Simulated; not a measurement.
# Sn2Mn2F12, PBE: a self-consistent calculation at fixed positions

Program: an electronic-structure code (development build), plane waves with its own PAW datasets. The cell is a slab in vacuum. It was generated, and needn't be a real material.

## Input

Lengths are in Å, energies in eV and positions fractional. Keys for the starting density, mixing and convergence are left out.

```yaml
crystal:
  lattice:
    - [5.712371, 0.0, 0.0]
    - [0.017232, -5.793901, 0.0]
    - [0.0, 0.0, 24.09779926]
  atoms:
    - { symbol: Sn, position: [0.33988, 0.291482, 0.44399342] }
    - { symbol: Sn, position: [0.866651, 0.722875, 0.60970333] }
    - { symbol: Mn, position: [0.843333, 0.793506, 0.44379319], spin: 4.5 }
    - { symbol: Mn, position: [0.363137, 0.229032, 0.61101245], spin: -4.5 }
    - { symbol: F, position: [0.533757, 0.34785, 0.37369386] }
    - { symbol: F, position: [0.056213, 0.783882, 0.53805054] }
    - { symbol: F, position: [0.452137, 0.611727, 0.4742584] }
    - { symbol: F, position: [0.969572, 0.057535, 0.63750703] }
    - { symbol: F, position: [0.030489, 0.440212, 0.40605954] }
    - { symbol: F, position: [0.54982, 0.876516, 0.57266199] }
    - { symbol: F, position: [0.631745, 0.799517, 0.35272931] }
    - { symbol: F, position: [0.149516, 0.240125, 0.51783854] }
    - { symbol: F, position: [0.234343, 0.966838, 0.4173054] }
    - { symbol: F, position: [0.756053, 0.401137, 0.58253934] }
    - { symbol: F, position: [0.654588, 0.143599, 0.48350876] }
    - { symbol: F, position: [0.16598, 0.579695, 0.6472707] }
kpoints:
  mp_grid: { grid: [3, 3, 1], shift: [0.0, 0.0, 0.0] }
magnetization:
  spin_polarized: true
scf:
  occupations: { method: methfessel_paxton, width: 0.0414 }
hamiltonian:
  pseudopotentials: { kind: paw }
  xc: pbe
efield:
  axis: 3
  dipole_correction: true
  amplitude: 0.163
basis:
  ecutwfc: 420
```

## Result

- Free energy: -29542.3564 eV per cell, -1846.3973 eV per atom (its zero depends on the PAW datasets)
- Energy extrapolated to zero smearing: -29542.3552 eV per cell
- Valence electrons: 142
- k-points at the start of the run: 5
- Spin: collinear
- Total spin moment of the cell: about -1.2 μB

Electrons near each atom are the smooth valence density's integral over a sphere (radii in Å: Sn 1.40, Mn 1.40, F 0.96). The spheres may overlap, only waves up to 11 Å⁻¹ are summed, and the values aren't ionic charges. The spin moments are the program's own, from other spheres that don't overlap.

| Atom | Electrons | Spin moment, μB |
|---|---|---|
| Sn 1 | 12.17 | 0.00 |
| Sn 2 | 12.16 | -0.05 |
| Mn 3 | 13.25 | 4.53 |
| Mn 4 | 13.26 | -4.53 |
| F 5 | 6.59 | -0.11 |
| F 6 | 6.64 | -0.01 |
| F 7 | 6.64 | 0.01 |
| F 8 | 6.63 | -0.05 |
| F 9 | 6.62 | 0.01 |
| F 10 | 6.59 | -0.07 |
| F 11 | 6.38 | -0.57 |
| F 12 | 6.63 | -0.03 |
| F 13 | 6.64 | 0.01 |
| F 14 | 6.62 | -0.07 |
| F 15 | 6.62 | 0.01 |
| F 16 | 6.64 | -0.04 |

Long-wave Fourier components of the smooth valence density, as its integral over the cell times exp(-iG·r), in electrons:

| h k l | d, Å | Re | Im |
|---|---|---|---|
| 0 0 1 | 24.098 | -118 | 8.32 |
| 0 0 2 | 12.049 | 61.2 | -9.27 |
| 0 0 3 | 8.033 | -0.97 | 0.56 |
| 0 0 4 | 6.024 | -34.8 | 13.7 |
| 0 1 0 | 5.794 | -0.59 | 0.27 |
| 1 0 0 | 5.712 | 0.46 | -1.75 |
| 0 1 1 | 5.633 | 0.18 | 1.93 |
| 0 1 -1 | 5.633 | -0.86 | -0.62 |
| 1 0 1 | 5.558 | 3.09 | 13.5 |
| 1 0 -1 | 5.558 | -3.00 | -9.78 |
| 0 1 2 | 5.222 | 2.56 | -4.75 |
| 0 1 -2 | 5.222 | 2.39 | 0.37 |
| 1 0 2 | 5.162 | -2.25 | -15.8 |
| 1 0 -2 | 5.162 | -0.06 | 11.7 |

This state isn't known to be the ground state.
